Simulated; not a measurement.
# Cs2H6B6, a composed functional: a self-consistent calculation at fixed positions

Program: an electronic-structure code (development build), plane waves with its own PAW datasets. The cell is strained, with displaced atoms. It was generated, and needn't be a real material.

## Input

Lengths are in Å, energies in eV and positions fractional. Keys for the starting density, mixing and convergence are left out.

```yaml
crystal:
  lattice:
    - [0.140196, 4.773069, 4.939904]
    - [4.813685, 0.096051, 4.984049]
    - [4.932867, 4.936396, -0.023131]
  atoms:
    - { symbol: Cs, position: [0.247837, 0.246214, 0.251595] }
    - { symbol: Cs, position: [0.760865, 0.745368, 0.749589] }
    - { symbol: H, position: [0.760807, 0.240285, 0.241095] }
    - { symbol: H, position: [0.243671, 0.753296, 0.245863] }
    - { symbol: H, position: [0.240571, 0.754535, 0.756815] }
    - { symbol: H, position: [0.753931, 0.244634, 0.751838] }
    - { symbol: H, position: [0.248634, 0.238516, 0.758695] }
    - { symbol: H, position: [0.755353, 0.762966, 0.241154] }
    - { symbol: B, position: [0.868771, 0.12514, 0.130319] }
    - { symbol: B, position: [0.124163, 0.879287, 0.12283] }
    - { symbol: B, position: [0.120655, 0.875503, 0.873127] }
    - { symbol: B, position: [0.874012, 0.119896, 0.870635] }
    - { symbol: B, position: [0.127979, 0.12697, 0.868379] }
    - { symbol: B, position: [0.874137, 0.871103, 0.126552] }
kpoints:
  mp_grid: { grid: [4, 3, 3], shift: [0.5, 0.0, 0.5] }
magnetization:
  spin_polarized: false
scf:
  occupations: { method: methfessel_paxton, width: 0.0622 }
  lower_state_search: "off"
hamiltonian:
  pseudopotentials: { kind: paw }
  xc: { exchange: r2scan, correlation: pbe }
basis:
  ecutwfc: 500
```

## Result

- Free energy: -12411.6286 eV per cell, -886.5449 eV per atom (its zero depends on the PAW datasets)
- Energy extrapolated to zero smearing: -12411.6286 eV per cell
- Valence electrons: 42
- k-points at the start of the run: 18
- Spin: not polarised

Electrons near each atom are the smooth valence density's integral over a sphere (radii in Å: Cs 1.40, H 0.66, B 1.15). The spheres may overlap, only waves up to 11 Å⁻¹ are summed, and the values aren't ionic charges.

| Atom | Electrons |
|---|---|
| Cs 1 | 6.69 |
| Cs 2 | 6.69 |
| H 3 | 0.88 |
| H 4 | 0.82 |
| H 5 | 0.84 |
| H 6 | 0.83 |
| H 7 | 0.82 |
| H 8 | 0.84 |
| B 9 | 3.68 |
| B 10 | 3.67 |
| B 11 | 3.74 |
| B 12 | 3.67 |
| B 13 | 3.54 |
| B 14 | 3.64 |

Long-wave Fourier components of the smooth valence density, as its integral over the cell times exp(-iG·r), in electrons:

| h k l | d, Å | Re | Im |
|---|---|---|---|
| 0 0 1 | 5.731 | 10.6 | 0.09 |
| 1 1 1 | 5.695 | 10.1 | 0.23 |
| 0 1 0 | 5.539 | 10.7 | 0.03 |
| 1 0 0 | 5.473 | 11.0 | 0.10 |
| 1 1 0 | 4.973 | -0.48 | 0.27 |
| 1 0 1 | 4.801 | -0.36 | 0.45 |
| 0 1 1 | 4.798 | -0.43 | -0.08 |
| 1 1 2 | 3.489 | 9.35 | -0.08 |
| 0 1 -1 | 3.478 | 9.56 | 0.30 |
| 1 2 1 | 3.461 | 9.39 | 0.30 |
| 1 0 -1 | 3.445 | 9.24 | -0.19 |
| 2 1 1 | 3.430 | 9.21 | -0.03 |
| 1 -1 0 | 3.306 | 8.84 | -0.41 |
| 1 1 -1 | 3.002 | 1.98 | 0.09 |

This state isn't known to be the ground state.
